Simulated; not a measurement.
# Cr2Cl4, a composed functional: a self-consistent calculation at fixed positions

Program: an electronic-structure code (development build), plane waves with its own PAW datasets. The cell is a known structure type with other elements put in, at an estimated volume. It was generated, and needn't be a real material.

## Input

Lengths are in Å, energies in eV and positions fractional. Keys for the starting density, mixing and convergence are left out.

```yaml
crystal:
  lattice:
    - [5.80402598, 0.0, 0.0]
    - [0.0, 6.5053495, 0.0]
    - [0.0, 0.0, 3.18152695]
  atoms:
    - { symbol: Cr, position: [0.0, 0.0, 0.0] }
    - { symbol: Cr, position: [0.5, 0.5, 0.5] }
    - { symbol: Cl, position: [0.1882, 0.3552, 0.0] }
    - { symbol: Cl, position: [0.8118, 0.6448, 0.0] }
    - { symbol: Cl, position: [0.6882, 0.1448, 0.5] }
    - { symbol: Cl, position: [0.3118, 0.8552, 0.5] }
kpoints:
  mp_grid: { grid: [3, 3, 6], shift: [0.0, 0.0, 0.5] }
magnetization:
  spin_polarized: false
scf:
  occupations: { method: fermi_dirac }
  lower_state_search: "off"
hamiltonian:
  pseudopotentials: { kind: paw }
  xc: { exchange: rpw86, correlation: lda }
basis:
  ecutwfc: 420
```

## Result

- Free energy: -11307.3312 eV per cell, -1884.5552 eV per atom (its zero depends on the PAW datasets)
- Energy extrapolated to zero smearing: -11307.1340 eV per cell
- Valence electrons: 56
- k-points at the start of the run: 12
- Spin: not polarised

Electrons near each atom are the smooth valence density's integral over a sphere (radii in Å: Cr 1.40, Cl 1.28). The spheres may overlap, only waves up to 11 Å⁻¹ are summed, and the values aren't ionic charges.

| Atom | Electrons |
|---|---|
| Cr 1 | 12.89 |
| Cr 2 | 12.89 |
| Cl 3 | 6.25 |
| Cl 4 | 6.25 |
| Cl 5 | 6.25 |
| Cl 6 | 6.25 |

Long-wave Fourier components of the smooth valence density, as its integral over the cell times exp(-iG·r), in electrons:

| h k l | d, Å | Re | Im |
|---|---|---|---|
| 1 1 0 | 4.331 | 17.6 | 0.00 |
| 1 -1 0 | 4.331 | 17.6 | 0.00 |
| 0 2 0 | 3.253 | 15.7 | 0.00 |
| 2 0 0 | 2.902 | 8.65 | 0.00 |
| 0 1 1 | 2.858 | 10.1 | 0.00 |
| 0 1 -1 | 2.858 | 10.1 | 0.00 |
| 1 2 0 | 2.837 | 11.6 | 0.00 |
| 1 -2 0 | 2.837 | -11.6 | 0.00 |
| 1 0 1 | 2.790 | 22.5 | 0.00 |
| 1 0 -1 | 2.790 | 22.5 | 0.00 |
| 2 1 0 | 2.650 | -6.32 | 0.00 |
| 2 -1 0 | 2.650 | 6.32 | 0.00 |
| 1 1 1 | 2.564 | -7.99 | 0.00 |
| 1 1 -1 | 2.564 | -7.99 | 0.00 |

This state isn't known to be the ground state.
